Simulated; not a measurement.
# Mo2Te2Pt2, a composed functional: a self-consistent calculation at fixed positions

Program: an electronic-structure code (development build), plane waves with its own PAW datasets. The cell is a known structure type with other elements put in, then strained and with its atoms displaced. It was generated, and needn't be a real material.

## Input

Lengths are in Å, energies in eV and positions fractional. Keys for the starting density, mixing and convergence are left out.

```yaml
crystal:
  lattice:
    - [5.186446, 0.168488, 0.022706]
    - [0.162343, 5.232039, -0.050911]
    - [0.038296, -0.089116, 8.85834]
  atoms:
    - { symbol: Mo, position: [0.024141, 0.927335, 0.505889] }
    - { symbol: Mo, position: [0.535285, 0.443328, 0.437856] }
    - { symbol: Te, position: [0.009704, 0.986942, 0.967884] }
    - { symbol: Te, position: [0.485731, 0.472, 0.971181] }
    - { symbol: Pt, position: [0.018872, 0.435742, 0.302108] }
    - { symbol: Pt, position: [0.483521, 0.020816, 0.695851] }
kpoints:
  mp_grid: { grid: [4, 4, 2], shift: [0.5, 0.0, 0.5] }
magnetization:
  spin_polarized: false
scf:
  occupations: { method: fermi_dirac }
  lower_state_search: "off"
hamiltonian:
  pseudopotentials: { kind: paw }
  xc: { exchange: r2scan, correlation: pbesol }
basis:
  ecutwfc: 500
```

## Result

- Free energy: -49044.5513 eV per cell, -8174.0919 eV per atom (its zero depends on the PAW datasets)
- Energy extrapolated to zero smearing: -49044.3438 eV per cell
- Valence electrons: 96
- k-points at the start of the run: 16
- Spin: not polarised

Electrons near each atom are the smooth valence density's integral over a sphere (radii in Å: Mo 1.40, Te 1.40, Pt 1.40). The spheres may overlap, only waves up to 11 Å⁻¹ are summed, and the values aren't ionic charges.

| Atom | Electrons |
|---|---|
| Mo 1 | 11.89 |
| Mo 2 | 11.95 |
| Te 3 | 13.77 |
| Te 4 | 13.77 |
| Pt 5 | 16.64 |
| Pt 6 | 16.54 |

Long-wave Fourier components of the smooth valence density, as its integral over the cell times exp(-iG·r), in electrons:

| h k l | d, Å | Re | Im |
|---|---|---|---|
| 0 0 1 | 8.857 | -6.65 | 1.19 |
| 0 1 0 | 5.223 | 0.79 | -8.08 |
| 1 0 0 | 5.179 | 0.15 | -4.53 |
| 0 1 -1 | 4.539 | 4.15 | -29.9 |
| 1 0 1 | 4.489 | 0.36 | -23.5 |
| 0 1 1 | 4.460 | -5.54 | 29.9 |
| 1 0 -1 | 4.452 | -1.75 | 20.9 |
| 0 0 2 | 4.428 | 17.9 | 15.2 |
| 1 1 0 | 3.800 | 14.4 | 3.84 |
| 1 -1 0 | 3.566 | 12.8 | -9.03 |
| 1 1 -1 | 3.502 | 15.8 | -0.24 |
| 1 1 1 | 3.483 | 8.23 | 0.78 |
| 0 1 -2 | 3.412 | -3.16 | 26.0 |
| 1 0 2 | 3.382 | 1.40 | 9.75 |

This state isn't known to be the ground state.
